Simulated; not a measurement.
# HgI2, r2SCAN: a self-consistent calculation at fixed positions

Program: an electronic-structure code (development build), plane waves with its own PAW datasets. The cell is a known structure type with other elements put in, then strained and with its atoms displaced. It was generated, and needn't be a real material.

## Input

Lengths are in Å, energies in eV and positions fractional. Keys for the starting density, mixing and convergence are left out.

```yaml
crystal:
  lattice:
    - [2.149535, 3.591825, 0.000926]
    - [-2.179821, 3.609311, 0.058896]
    - [-0.093689, 0.055819, 6.883093]
  atoms:
    - { symbol: Hg, position: [0.008577, 0.013851, 0.993686] }
    - { symbol: I, position: [0.341369, 0.357103, 0.240722] }
    - { symbol: I, position: [0.586873, 0.753716, 0.764735] }
kpoints:
  mp_grid: { grid: [5, 5, 3], shift: [0.5, 0.5, 0.5] }
magnetization:
  spin_polarized: false
scf:
  occupations: { method: fermi_dirac }
  lower_state_search: "off"
hamiltonian:
  pseudopotentials: { kind: paw }
  xc: r2scan
basis:
  ecutwfc: 500
```

## Result

- Free energy: -28884.5409 eV per cell, -9628.1803 eV per atom (its zero depends on the PAW datasets)
- Energy extrapolated to zero smearing: -28884.5409 eV per cell
- Valence electrons: 54
- k-points at the start of the run: 38
- Spin: not polarised

Electrons near each atom are the smooth valence density's integral over a sphere (radii in Å: Hg 1.40, I 1.40). The spheres may overlap, only waves up to 11 Å⁻¹ are summed, and the values aren't ionic charges.

| Atom | Electrons |
|---|---|
| Hg 1 | 18.53 |
| I 2 | 15.09 |
| I 3 | 15.13 |

Long-wave Fourier components of the smooth valence density, as the integral over the cell of the density times exp(-iG·r), in electrons:

| h k l | d, Å | Re | Im |
|---|---|---|---|
| 0 0 1 | 6.880 | 20.3 | 0.65 |
| 0 1 0 | 3.723 | 7.30 | 1.31 |
| 1 0 0 | 3.697 | -2.16 | -4.58 |
| 1 1 0 | 3.600 | 4.10 | -0.77 |
| 0 0 2 | 3.440 | -8.44 | 1.87 |
| 0 1 1 | 3.318 | -6.41 | 6.98 |
| 1 0 -1 | 3.276 | 26.8 | 2.11 |
| 1 0 1 | 3.237 | -2.56 | -3.54 |
| 0 1 -1 | 3.232 | 31.8 | -8.10 |
| 1 1 1 | 3.211 | 31.4 | -3.90 |
| 1 1 -1 | 3.169 | -6.80 | -0.27 |
| 0 1 2 | 2.567 | 13.5 | -1.17 |
| 1 0 -2 | 2.537 | 24.2 | 2.12 |
| 1 1 2 | 2.508 | 20.0 | -2.13 |

This state isn't known to be the ground state.
